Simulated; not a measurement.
# Ni2O4H3, a composed functional: a self-consistent calculation at fixed positions

Program: an electronic-structure code (development build), plane waves with its own PAW datasets. The cell is a crystal's, with a point defect. It was generated, and needn't be a real material.

## Input

Lengths are in Å, energies in eV and positions fractional. Keys for the starting density, mixing and convergence are left out.

```yaml
crystal:
  lattice:
    - [4.679798, 2.646959, 0.03593]
    - [-1.576908, 2.676362, 0.046344]
    - [-0.00767, 0.0744, 4.553603]
  atoms:
    - { symbol: Ni, position: [0.003427, 0.992831, 0.0142] }
    - { symbol: Ni, position: [0.486993, 0.493137, 0.999066] }
    - { symbol: O, position: [0.190341, 0.482488, 0.210018] }
    - { symbol: O, position: [0.67148, 0.031909, 0.21762] }
    - { symbol: O, position: [0.338274, 0.981344, 0.79723] }
    - { symbol: O, position: [0.80521, 0.48702, 0.807413] }
    - { symbol: H, position: [0.187178, 0.487476, 0.449551] }
    - { symbol: H, position: [0.329014, 0.991878, 0.576148] }
    - { symbol: H, position: [0.819813, 0.474171, 0.568544] }
kpoints:
  mp_grid: { grid: [4, 6, 4], shift: [0.5, 0.5, 0.5] }
magnetization:
  spin_polarized: false
scf:
  occupations: { method: fermi_dirac }
  lower_state_search: "off"
hamiltonian:
  pseudopotentials: { kind: paw }
  xc: { exchange: { rpw86: 0.52, pbe: 0.48 }, correlation: vwn5 }
basis:
  ecutwfc: 420
```

## Result

- Free energy: -14128.4651 eV per cell, -1569.8295 eV per atom (its zero depends on the PAW datasets)
- Energy extrapolated to zero smearing: -14128.3454 eV per cell
- Valence electrons: 63
- k-points at the start of the run: 48
- Spin: not polarised

Electrons near each atom are the smooth valence density's integral over a sphere (radii in Å: Ni 1.38, O 0.95, H 0.66). The spheres may overlap, only waves up to 11 Å⁻¹ are summed, and the values aren't ionic charges.

| Atom | Electrons |
|---|---|
| Ni 1 | 17.75 |
| Ni 2 | 18.30 |
| O 3 | 5.80 |
| O 4 | 5.54 |
| O 5 | 5.87 |
| O 6 | 5.75 |
| H 7 | 0.81 |
| H 8 | 0.96 |
| H 9 | 0.79 |

Long-wave Fourier components of the smooth valence density, as its integral over the cell times exp(-iG·r), in electrons:

| h k l | d, Å | Re | Im |
|---|---|---|---|
| 1 0 0 | 5.375 | -1.35 | -2.01 |
| 0 0 1 | 4.552 | 35.0 | -1.21 |
| 1 0 1 | 3.498 | -0.99 | -2.72 |
| 1 0 -1 | 3.450 | 0.36 | 0.92 |
| 0 1 0 | 3.105 | -0.46 | -1.31 |
| 1 -1 0 | 2.710 | 17.0 | -0.50 |
| 2 0 0 | 2.688 | 14.3 | 2.00 |
| 1 1 0 | 2.668 | 18.9 | 1.34 |
| 0 1 1 | 2.602 | -1.34 | -1.02 |
| 0 1 -1 | 2.530 | 1.20 | 0.72 |
| 1 -1 -1 | 2.348 | 9.74 | 0.88 |
| 1 1 1 | 2.335 | 35.8 | 0.58 |
| 2 0 1 | 2.328 | 10.4 | 0.92 |
| 1 -1 1 | 2.309 | 34.1 | -2.19 |

This state isn't known to be the ground state.
